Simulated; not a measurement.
# GaCd2Tm, PBE: a self-consistent calculation at fixed positions

Program: an electronic-structure code (development build), plane waves with its own PAW datasets. The cell is a known structure type with other elements put in, then strained and with its atoms displaced. It was generated, and needn't be a real material.

## Input

Lengths are in Å, energies in eV and positions fractional. Keys for the starting density, mixing and convergence are left out.

```yaml
crystal:
  lattice:
    - [0.008301, 3.538805, 3.37397]
    - [3.579272, -0.012844, 3.395115]
    - [3.481856, 3.462534, 0.084572]
  atoms:
    - { symbol: Ga, position: [0.991539, 0.938524, 0.950865] }
    - { symbol: Cd, position: [0.285135, 0.275879, 0.162485] }
    - { symbol: Cd, position: [0.716286, 0.760316, 0.724735] }
    - { symbol: Tm, position: [0.529703, 0.44567, 0.51753] }
kpoints:
  mp_grid: { grid: [5, 5, 5], shift: [0.5, 0.0, 0.5] }
magnetization:
  spin_polarized: false
scf:
  occupations: { method: fermi_dirac }
  lower_state_search: "off"
hamiltonian:
  pseudopotentials: { kind: paw }
  xc: pbe
basis:
  ecutwfc: 420
```

## Result

- Free energy: -33203.1039 eV per cell, -8300.7760 eV per atom (its zero depends on the PAW datasets)
- Energy extrapolated to zero smearing: -33202.9392 eV per cell
- Valence electrons: 76
- k-points at the start of the run: 63
- Spin: not polarised

Electrons near each atom are the smooth valence density's integral over a sphere (radii in Å: Ga 1.40, Cd 1.40, Tm 1.40). The spheres may overlap, only waves up to 11 Å⁻¹ are summed, and the values aren't ionic charges.

| Atom | Electrons |
|---|---|
| Ga 1 | 11.97 |
| Cd 2 | 18.97 |
| Cd 3 | 18.92 |
| Tm 4 | 21.12 |

Long-wave Fourier components of the smooth valence density, as its integral over the cell times exp(-iG·r), in electrons:

| h k l | d, Å | Re | Im |
|---|---|---|---|
| 0 1 0 | 4.038 | -9.01 | -2.01 |
| 1 1 1 | 4.023 | -8.39 | 6.82 |
| 1 0 0 | 4.005 | -14.2 | 3.98 |
| 0 0 1 | 3.891 | -2.33 | 7.25 |
| 0 1 1 | 3.524 | -4.18 | 3.22 |
| 1 0 1 | 3.506 | -2.21 | -11.7 |
| 1 1 0 | 3.341 | -2.38 | 9.93 |
| 1 -1 0 | 2.518 | 42.9 | -7.26 |
| 1 2 1 | 2.463 | 38.9 | 15.3 |
| 1 1 2 | 2.454 | 36.6 | 18.7 |
| 2 1 1 | 2.442 | 40.5 | 8.79 |
| 0 1 -1 | 2.396 | 39.4 | -3.27 |
| 1 0 -1 | 2.388 | 40.3 | -10.2 |
| 0 2 1 | 2.144 | -9.04 | -0.59 |

This state isn't known to be the ground state.
